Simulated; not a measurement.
# O6Ba2MoCo, PBE: a self-consistent calculation at fixed positions

Program: an electronic-structure code (development build), plane waves with its own PAW datasets. The cell is strained, with displaced atoms. It was generated, and needn't be a real material.

## Input

Lengths are in Å, energies in eV and positions fractional. Keys for the starting density, mixing and convergence are left out.

```yaml
crystal:
  lattice:
    - [-0.0822, 4.06068, 3.985663]
    - [4.089859, -0.022845, 3.926307]
    - [4.033238, 3.944704, 0.033776]
  atoms:
    - { symbol: O, position: [0.731314, 0.268595, 0.256842] }
    - { symbol: O, position: [0.267836, 0.734623, 0.264991] }
    - { symbol: O, position: [0.271228, 0.724214, 0.742294] }
    - { symbol: O, position: [0.738637, 0.261918, 0.740382] }
    - { symbol: O, position: [0.252989, 0.26742, 0.734338] }
    - { symbol: O, position: [0.746822, 0.733321, 0.265895] }
    - { symbol: Ba, position: [0.24123, 0.250288, 0.256898] }
    - { symbol: Ba, position: [0.749993, 0.754699, 0.726906] }
    - { symbol: Mo, position: [0.503182, 0.491443, 0.51033] }
    - { symbol: Co, position: [0.979695, 0.994037, 0.019238] }
kpoints:
  mp_grid: { grid: [4, 4, 4], shift: [0.5, 0.5, 0.0] }
magnetization:
  spin_polarized: false
scf:
  occupations: { method: fermi_dirac }
  lower_state_search: "off"
hamiltonian:
  pseudopotentials: { kind: paw }
  xc: pbe
basis:
  ecutwfc: 420
```

## Result

- Free energy: -25392.1074 eV per cell, -2539.2107 eV per atom (its zero depends on the PAW datasets)
- Energy extrapolated to zero smearing: -25392.0412 eV per cell
- Valence electrons: 87
- k-points at the start of the run: 32
- Spin: not polarised

Electrons near each atom are the smooth valence density's integral over a sphere (radii in Å: O 0.95, Ba 1.40, Mo 1.40, Co 1.39). The spheres may overlap, only waves up to 11 Å⁻¹ are summed, and the values aren't ionic charges.

| Atom | Electrons |
|---|---|
| O 1 | 5.70 |
| O 2 | 5.70 |
| O 3 | 5.71 |
| O 4 | 5.74 |
| O 5 | 5.72 |
| O 6 | 5.74 |
| Ba 7 | 7.41 |
| Ba 8 | 7.44 |
| Mo 9 | 13.95 |
| Co 10 | 16.60 |

Long-wave Fourier components of the smooth valence density, as its integral over the cell times exp(-iG·r), in electrons:

| h k l | d, Å | Re | Im |
|---|---|---|---|
| 1 0 0 | 4.737 | 1.91 | 2.10 |
| 0 1 0 | 4.642 | 0.88 | -0.02 |
| 1 1 1 | 4.613 | 3.09 | 0.98 |
| 0 0 1 | 4.559 | 0.72 | -1.17 |
| 0 1 1 | 4.101 | 23.5 | -2.03 |
| 1 0 1 | 4.011 | 23.4 | -1.22 |
| 1 1 0 | 3.938 | 23.2 | 2.56 |
| 1 -1 0 | 2.918 | 17.6 | 1.42 |
| 1 0 -1 | 2.849 | 16.5 | 3.24 |
| 2 1 1 | 2.844 | 16.7 | 2.79 |
| 1 2 1 | 2.832 | 16.9 | 1.01 |
| 1 1 2 | 2.820 | 16.5 | -0.77 |
| 0 1 -1 | 2.778 | 16.3 | 2.29 |
| 1 -1 -1 | 2.492 | 5.99 | 2.35 |

This state isn't known to be the ground state.
